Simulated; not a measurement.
# Si4Nb4Ni4, PBE: a self-consistent calculation at fixed positions

Program: an electronic-structure code (development build), plane waves with its own PAW datasets. The cell is a known structure type with other elements put in, then strained and with its atoms displaced. It was generated, and needn't be a real material.

## Input

Lengths are in Å, energies in eV and positions fractional. Keys for the starting density, mixing and convergence are left out.

```yaml
crystal:
  lattice:
    - [5.882893, 0.146747, -0.051346]
    - [0.08684, 3.606721, 0.001662]
    - [-0.058266, 0.003188, 6.972441]
  atoms:
    - { symbol: Si, position: [0.732687, 0.282398, 0.363593] }
    - { symbol: Si, position: [0.7715, 0.742456, 0.876117] }
    - { symbol: Si, position: [0.236243, 0.262322, 0.127638] }
    - { symbol: Si, position: [0.278055, 0.780626, 0.653044] }
    - { symbol: Nb, position: [0.98268, 0.21327, 0.667255] }
    - { symbol: Nb, position: [0.521054, 0.744038, 0.185118] }
    - { symbol: Nb, position: [0.475839, 0.253287, 0.815354] }
    - { symbol: Nb, position: [0.045306, 0.758592, 0.324744] }
    - { symbol: Ni, position: [0.353176, 0.238885, 0.437569] }
    - { symbol: Ni, position: [0.141236, 0.729786, 0.932696] }
    - { symbol: Ni, position: [0.827592, 0.24425, 0.059878] }
    - { symbol: Ni, position: [0.65239, 0.692299, 0.543297] }
kpoints:
  mp_grid: { grid: [3, 5, 3], shift: [0.5, 0.5, 0.0] }
magnetization:
  spin_polarized: false
scf:
  occupations: { method: fermi_dirac }
  lower_state_search: "off"
hamiltonian:
  pseudopotentials: { kind: paw }
  xc: pbe
basis:
  ecutwfc: 420
```

## Result

- Free energy: -44116.5625 eV per cell, -3676.3802 eV per atom (its zero depends on the PAW datasets)
- Energy extrapolated to zero smearing: -44116.4540 eV per cell
- Valence electrons: 140
- k-points at the start of the run: 23
- Spin: not polarised

Electrons near each atom are the smooth valence density's integral over a sphere (radii in Å: Si 1.40, Nb 1.40, Ni 1.38). The spheres may overlap, only waves up to 11 Å⁻¹ are summed, and the values aren't ionic charges.

| Atom | Electrons |
|---|---|
| Si 1 | 4.73 |
| Si 2 | 4.33 |
| Si 3 | 4.32 |
| Si 4 | 4.60 |
| Nb 5 | 11.72 |
| Nb 6 | 11.79 |
| Nb 7 | 11.78 |
| Nb 8 | 11.64 |
| Ni 9 | 18.42 |
| Ni 10 | 18.49 |
| Ni 11 | 18.42 |
| Ni 12 | 18.45 |

Long-wave Fourier components of the smooth valence density, as its integral over the cell times exp(-iG·r), in electrons:

| h k l | d, Å | Re | Im |
|---|---|---|---|
| 0 0 1 | 6.972 | -1.94 | -1.33 |
| 1 0 0 | 5.877 | -1.79 | 0.07 |
| 1 0 -1 | 4.532 | 16.3 | -1.18 |
| 1 0 1 | 4.456 | 19.2 | 4.07 |
| 0 1 0 | 3.603 | -3.94 | -0.84 |
| 0 0 2 | 3.486 | 22.7 | 3.39 |
| 0 1 1 | 3.203 | 3.84 | -0.61 |
| 0 1 -1 | 3.199 | -0.91 | 1.22 |
| 1 1 0 | 3.141 | 5.82 | -0.47 |
| 1 0 -2 | 3.021 | -28.9 | 5.01 |
| 1 -1 0 | 3.007 | 1.73 | -6.32 |
| 1 0 2 | 2.976 | 28.6 | 4.67 |
| 2 0 0 | 2.938 | 2.11 | -3.45 |
| 1 1 -1 | 2.872 | 33.1 | 6.59 |

This state isn't known to be the ground state.
